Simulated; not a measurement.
# GdRh2Si2, r2SCAN: a self-consistent calculation at fixed positions

Program: an electronic-structure code (development build), plane waves with its own PAW datasets. The cell is a known structure type with other elements put in, then strained and with its atoms displaced. It was generated, and needn't be a real material.

## Input

Lengths are in Å, energies in eV and positions fractional. Keys for the starting density, mixing and convergence are left out.

```yaml
crystal:
  lattice:
    - [-0.008815, 4.147041, 0.031887]
    - [4.143231, -0.008815, -0.038193]
    - [2.113994, 2.030052, -4.986034]
  atoms:
    - { symbol: Gd, position: [0.003338, 0.951623, 0.009559] }
    - { symbol: Rh, position: [0.692146, 0.259139, 0.457305] }
    - { symbol: Rh, position: [0.330973, 0.714402, 0.484959] }
    - { symbol: Si, position: [0.342529, 0.291005, 0.255811] }
    - { symbol: Si, position: [0.702004, 0.67847, 0.75496] }
kpoints:
  mp_grid: { grid: [5, 5, 4], shift: [0.0, 0.0, 0.0] }
magnetization:
  spin_polarized: false
scf:
  occupations: { method: fermi_dirac }
  lower_state_search: standard
hamiltonian:
  pseudopotentials: { kind: paw }
  xc: r2scan
basis:
  ecutwfc: 500
```

## Result

- Free energy: -23450.0687 eV per cell, -4690.0137 eV per atom (its zero depends on the PAW datasets)
- Energy extrapolated to zero smearing: -23449.9775 eV per cell
- Valence electrons: 60
- k-points at the start of the run: 51
- Spin: not polarised

Electrons near each atom are the smooth valence density's integral over a sphere (radii in Å: Gd 1.40, Rh 1.40, Si 1.40). The spheres may overlap, only waves up to 11 Å⁻¹ are summed, and the values aren't ionic charges.

| Atom | Electrons |
|---|---|
| Gd 1 | 15.89 |
| Rh 2 | 16.75 |
| Rh 3 | 16.66 |
| Si 4 | 4.12 |
| Si 5 | 3.53 |

Long-wave Fourier components of the smooth valence density, as its integral over the cell times exp(-iG·r), in electrons:

| h k l | d, Å | Re | Im |
|---|---|---|---|
| 0 0 1 | 4.982 | -13.6 | -6.01 |
| 0 1 1 | 3.851 | 10.0 | 3.20 |
| 1 0 0 | 3.849 | 0.28 | 0.75 |
| 1 0 1 | 3.808 | 21.9 | 0.97 |
| 0 1 0 | 3.800 | 7.19 | 3.35 |
| 1 -1 0 | 2.937 | -5.75 | -1.07 |
| 1 1 1 | 2.925 | -7.74 | -1.59 |
| 0 1 2 | 2.615 | 10.1 | 2.01 |
| 1 0 -1 | 2.612 | 16.7 | -1.39 |
| 1 0 2 | 2.573 | -0.65 | -4.47 |
| 0 1 -1 | 2.568 | 13.8 | 2.99 |
| 1 -1 -1 | 2.557 | 24.2 | -7.74 |
| 1 1 2 | 2.525 | 24.5 | 7.24 |
| 1 1 0 | 2.520 | 25.1 | 2.74 |

This state isn't known to be the ground state.
